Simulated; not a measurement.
# F6CdTi, r2SCAN +U: a self-consistent calculation at fixed positions

Program: an electronic-structure code (development build), plane waves with its own PAW datasets. The cell matches entry 1527894 of the Crystallography Open Database, at 0.977 times its volume per atom.

## Input

Lengths are in Å, energies in eV and positions fractional. Keys for the starting density, mixing and convergence are left out.

```yaml
crystal:
  lattice:
    - [2.65925689, 1.53532395, 4.69338995]
    - [-2.65925689, 1.53532395, 4.69338995]
    - [0.0, -3.0706479, 4.69338995]
  atoms:
    - { symbol: F, position: [0.385, 0.785, 0.04] }
    - { symbol: F, position: [0.04, 0.385, 0.785] }
    - { symbol: F, position: [0.785, 0.04, 0.385] }
    - { symbol: F, position: [0.615, 0.215, 0.96] }
    - { symbol: F, position: [0.96, 0.615, 0.215] }
    - { symbol: F, position: [0.215, 0.96, 0.615] }
    - { symbol: Cd, position: [0.0, 0.0, 0.0] }
    - { symbol: Ti, position: [0.5, 0.5, 0.5] }
kpoints:
  mp_grid: { grid: [4, 4, 4], shift: [0.0, 0.0, 0.0] }
magnetization:
  spin_polarized: true
scf:
  occupations: { method: gaussian, width: 0.0181 }
hamiltonian:
  pseudopotentials: { kind: paw }
  xc: r2scan
  hubbard:
    projectors: all-electron-ortho-atomic
    sites: [{ species: Ti, l: d, u_eff: 1.23 }]
basis:
  ecutwfc: 500
```

## Result

- Free energy: -15627.1001 eV per cell, -1953.3875 eV per atom (its zero depends on the PAW datasets)
- Energy extrapolated to zero smearing: -15627.1000 eV per cell
- Valence electrons: 74
- k-points at the start of the run: 36 (the crystal's symmetry wasn't imposed)
- Spin: collinear
- Total spin moment of the cell: about 0.0 μB

Electrons near each atom are the smooth valence density's integral over a sphere (radii in Å: F 0.96, Cd 1.40, Ti 1.40). The spheres may overlap, only waves up to 11 Å⁻¹ are summed, and the values aren't ionic charges. The spin moments are the program's own, from other spheres that don't overlap.

| Atom | Electrons | Spin moment, μB |
|---|---|---|
| F 1 | 6.74 | -0.16 |
| F 2 | 6.74 | -0.15 |
| F 3 | 6.75 | -0.13 |
| F 4 | 6.74 | -0.16 |
| F 5 | 6.74 | -0.15 |
| F 6 | 6.75 | -0.13 |
| Cd 7 | 20.39 | -0.42 |
| Ti 8 | 9.97 | 1.10 |

Eigenvalues of the Hubbard occupation matrices (spin up; spin down):

- Ti 8 3d: 0.05 0.09 0.12 0.41 0.95; 0.03 0.04 0.04 0.10 0.11

Long-wave Fourier components of the smooth valence density, as its integral over the cell times exp(-iG·r), in electrons:

| h k l | d, Å | Re | Im |
|---|---|---|---|
| 1 1 1 | 4.693 | 17.0 | 0.00 |
| 0 0 1 | 4.378 | 12.8 | 0.00 |
| 0 1 0 | 4.378 | 12.8 | 0.00 |
| 1 0 0 | 4.378 | 12.8 | 0.00 |
| 1 1 0 | 3.854 | 23.9 | 0.00 |
| 0 1 1 | 3.854 | 23.9 | 0.00 |
| 1 0 1 | 3.854 | 23.9 | 0.00 |
| 1 1 2 | 2.797 | 21.2 | 0.00 |
| 1 2 1 | 2.797 | 21.3 | 0.00 |
| 2 1 1 | 2.797 | 21.2 | 0.00 |
| 0 1 -1 | 2.659 | 4.40 | 0.00 |
| 1 0 -1 | 2.659 | 4.36 | 0.00 |
| 1 -1 0 | 2.659 | 4.40 | 0.00 |
| 2 2 1 | 2.403 | 1.31 | 0.00 |

This state isn't known to be the ground state.
